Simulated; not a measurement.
# CuKF3, PBE: a self-consistent calculation at fixed positions

Program: an electronic-structure code (development build), plane waves with its own PAW datasets. The cell is a known structure type with other elements put in, then strained and with its atoms displaced. It was generated, and needn't be a real material.

## Input

Lengths are in Å, energies in eV and positions fractional. Keys for the starting density, mixing and convergence are left out.

```yaml
crystal:
  lattice:
    - [4.162915, -0.027072, -0.00643]
    - [-0.027072, 4.186884, 0.020206]
    - [-0.00643, 0.020206, 4.173899]
  atoms:
    - { symbol: Cu, position: [0.022819, 0.014468, 0.007559] }
    - { symbol: K, position: [0.484625, 0.540654, 0.512276] }
    - { symbol: F, position: [0.511108, 0.000474, 0.984121] }
    - { symbol: F, position: [0.038422, 0.481046, 0.985726] }
    - { symbol: F, position: [0.99141, 0.00519, 0.489583] }
kpoints:
  mp_grid: { grid: [4, 4, 4], shift: [0.0, 0.0, 0.5] }
magnetization:
  spin_polarized: false
scf:
  occupations: { method: cold, width: 0.0522 }
  lower_state_search: "off"
hamiltonian:
  pseudopotentials: { kind: paw }
  xc: pbe
basis:
  ecutwfc: 420
```

## Result

- Free energy: -10589.9196 eV per cell, -2117.9839 eV per atom (its zero depends on the PAW datasets)
- Energy extrapolated to zero smearing: -10589.9194 eV per cell
- Valence electrons: 49
- k-points at the start of the run: 32
- Spin: not polarised

Electrons near each atom are the smooth valence density's integral over a sphere (radii in Å: Cu 1.40, K 1.40, F 0.96). The spheres may overlap, only waves up to 11 Å⁻¹ are summed, and the values aren't ionic charges.

| Atom | Electrons |
|---|---|
| Cu 1 | 18.48 |
| K 2 | 7.80 |
| F 3 | 6.67 |
| F 4 | 6.67 |
| F 5 | 6.67 |

Long-wave Fourier components of the smooth valence density, as the integral over the cell of the density times exp(-iG·r), in electrons:

| h k l | d, Å | Re | Im |
|---|---|---|---|
| 0 1 0 | 4.186 | 16.2 | -0.81 |
| 0 0 1 | 4.174 | 15.9 | 0.50 |
| 1 0 0 | 4.163 | 15.6 | -3.64 |
| 1 -1 0 | 2.971 | 13.9 | 3.76 |
| 0 1 1 | 2.970 | 13.5 | -4.41 |
| 1 0 -1 | 2.952 | 13.5 | -1.30 |
| 1 0 1 | 2.943 | 13.5 | -4.26 |
| 0 1 -1 | 2.942 | 13.7 | -1.69 |
| 1 1 0 | 2.933 | 13.4 | -2.92 |
| 1 -1 -1 | 2.431 | -4.47 | 1.04 |
| 1 -1 1 | 2.410 | -4.98 | -1.98 |
| 1 1 1 | 2.405 | -5.65 | -3.06 |
| 1 1 -1 | 2.394 | -5.26 | -0.06 |
| 0 2 0 | 2.093 | 26.8 | -3.00 |

This state isn't known to be the ground state.
